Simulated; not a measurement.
# Ni4La2, r2SCAN: a self-consistent calculation at fixed positions

Program: an electronic-structure code (development build), plane waves with its own PAW datasets. The cell is a known structure type with other elements put in, at an estimated volume. It was generated, and needn't be a real material.

## Input

Lengths are in Å, energies in eV and positions fractional. Keys for the starting density, mixing and convergence are left out.

```yaml
crystal:
  lattice:
    - [0.0, 3.789301, 3.789301]
    - [3.789301, 0.0, 3.789301]
    - [3.789301, 3.789301, 0.0]
  atoms:
    - { symbol: Ni, position: [0.625, 0.625, 0.625] }
    - { symbol: Ni, position: [0.125, 0.625, 0.625] }
    - { symbol: Ni, position: [0.625, 0.625, 0.125] }
    - { symbol: Ni, position: [0.625, 0.125, 0.625] }
    - { symbol: La, position: [0.0, 0.0, 0.0] }
    - { symbol: La, position: [0.25, 0.25, 0.25] }
kpoints:
  mp_grid: { grid: [4, 4, 4], shift: [0.0, 0.0, 0.0] }
magnetization:
  spin_polarized: false
scf:
  occupations: { method: fermi_dirac }
  lower_state_search: "off"
hamiltonian:
  pseudopotentials: { kind: paw }
  xc: r2scan
basis:
  ecutwfc: 500
```

## Result

- Free energy: -35911.7253 eV per cell, -5985.2875 eV per atom (its zero depends on the PAW datasets)
- Energy extrapolated to zero smearing: -35911.6633 eV per cell
- Valence electrons: 94
- k-points at the start of the run: 8
- Spin: not polarised

Electrons near each atom are the smooth valence density's integral over a sphere (radii in Å: Ni 1.38, La 1.40). The spheres may overlap, only waves up to 11 Å⁻¹ are summed, and the values aren't ionic charges.

| Atom | Electrons |
|---|---|
| Ni 1 | 17.57 |
| Ni 2 | 17.57 |
| Ni 3 | 17.57 |
| Ni 4 | 17.57 |
| La 5 | 8.41 |
| La 6 | 8.41 |

Long-wave Fourier components of the smooth valence density, as its integral over the cell times exp(-iG·r), in electrons:

| h k l | d, Å | Re | Im |
|---|---|---|---|
| 0 0 1 | 4.375 | -15.7 | 15.7 |
| 0 1 0 | 4.375 | -15.7 | 15.7 |
| 1 0 0 | 4.375 | -15.7 | 15.7 |
| 1 1 1 | 4.375 | -15.7 | -15.7 |
| 0 1 -1 | 2.679 | 6.34 | 0.00 |
| 1 0 -1 | 2.679 | 6.34 | 0.00 |
| 1 1 2 | 2.679 | 6.34 | 0.00 |
| 1 -1 0 | 2.679 | 6.34 | 0.00 |
| 1 2 1 | 2.679 | 6.34 | 0.00 |
| 2 1 1 | 2.679 | 6.34 | 0.00 |
| 0 1 2 | 2.285 | 18.6 | 18.6 |
| 0 2 1 | 2.285 | 18.6 | 18.6 |
| 1 0 2 | 2.285 | 18.6 | 18.6 |
| 1 1 -1 | 2.285 | 18.6 | -18.6 |

This state isn't known to be the ground state.
